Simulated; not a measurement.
# Sr2Fe2O4, PBE: a self-consistent calculation at fixed positions

Program: an electronic-structure code (development build), plane waves with its own PAW datasets. The cell is strained, with displaced atoms. It was generated, and needn't be a real material.

## Input

Lengths are in Å, energies in eV and positions fractional. Keys for the starting density, mixing and convergence are left out.

```yaml
crystal:
  lattice:
    - [4.102634, 0.083047, 0.010729]
    - [0.083047, 4.145611, -0.047868]
    - [0.018682, -0.083353, 7.182187]
  atoms:
    - { symbol: Sr, position: [0.484237, 0.498986, 0.247361] }
    - { symbol: Sr, position: [0.487702, 0.499061, 0.741677] }
    - { symbol: Fe, position: [0.995667, 0.984919, 0.001301] }
    - { symbol: Fe, position: [0.998611, 0.994363, 0.497286] }
    - { symbol: O, position: [0.504247, 0.999621, 0.00231] }
    - { symbol: O, position: [0.48574, 0.993695, 0.497876] }
    - { symbol: O, position: [0.004593, 0.489062, 0.009443] }
    - { symbol: O, position: [0.015175, 0.513256, 0.500121] }
kpoints:
  mp_grid: { grid: [5, 4, 3], shift: [0.0, 0.5, 0.0] }
magnetization:
  spin_polarized: false
scf:
  occupations: { method: fermi_dirac, width: 0.0231 }
  lower_state_search: "off"
hamiltonian:
  pseudopotentials: { kind: paw }
  xc: pbe
basis:
  ecutwfc: 420
```

## Result

- Free energy: -18321.3807 eV per cell, -2290.1726 eV per atom (its zero depends on the PAW datasets)
- Energy extrapolated to zero smearing: -18321.3643 eV per cell
- Valence electrons: 76
- k-points at the start of the run: 30
- Spin: not polarised

Electrons near each atom are the smooth valence density's integral over a sphere (radii in Å: Sr 1.40, Fe 1.40, O 0.95). The spheres may overlap, only waves up to 11 Å⁻¹ are summed, and the values aren't ionic charges.

| Atom | Electrons |
|---|---|
| Sr 1 | 8.04 |
| Sr 2 | 8.03 |
| Fe 3 | 15.55 |
| Fe 4 | 15.59 |
| O 5 | 5.57 |
| O 6 | 5.58 |
| O 7 | 5.57 |
| O 8 | 5.58 |

Long-wave Fourier components of the smooth valence density, as its integral over the cell times exp(-iG·r), in electrons:

| h k l | d, Å | Re | Im |
|---|---|---|---|
| 0 0 1 | 7.181 | -0.30 | -0.90 |
| 0 1 0 | 4.142 | 13.5 | 1.94 |
| 1 0 0 | 4.100 | 13.6 | -1.62 |
| 0 1 -1 | 3.625 | 0.16 | -0.08 |
| 0 0 2 | 3.590 | 33.3 | -1.17 |
| 1 0 1 | 3.570 | 0.06 | 0.70 |
| 0 1 1 | 3.552 | 0.15 | -0.34 |
| 1 0 -1 | 3.551 | 0.32 | 1.61 |
| 1 1 0 | 2.975 | 14.0 | 2.93 |
| 1 -1 0 | 2.857 | 13.5 | 0.05 |
| 1 1 -1 | 2.760 | -0.41 | 0.47 |
| 0 1 -2 | 2.745 | 29.7 | 0.43 |
| 1 1 1 | 2.736 | -0.21 | 0.65 |
| 1 0 2 | 2.709 | 29.2 | 0.57 |

This state isn't known to be the ground state.
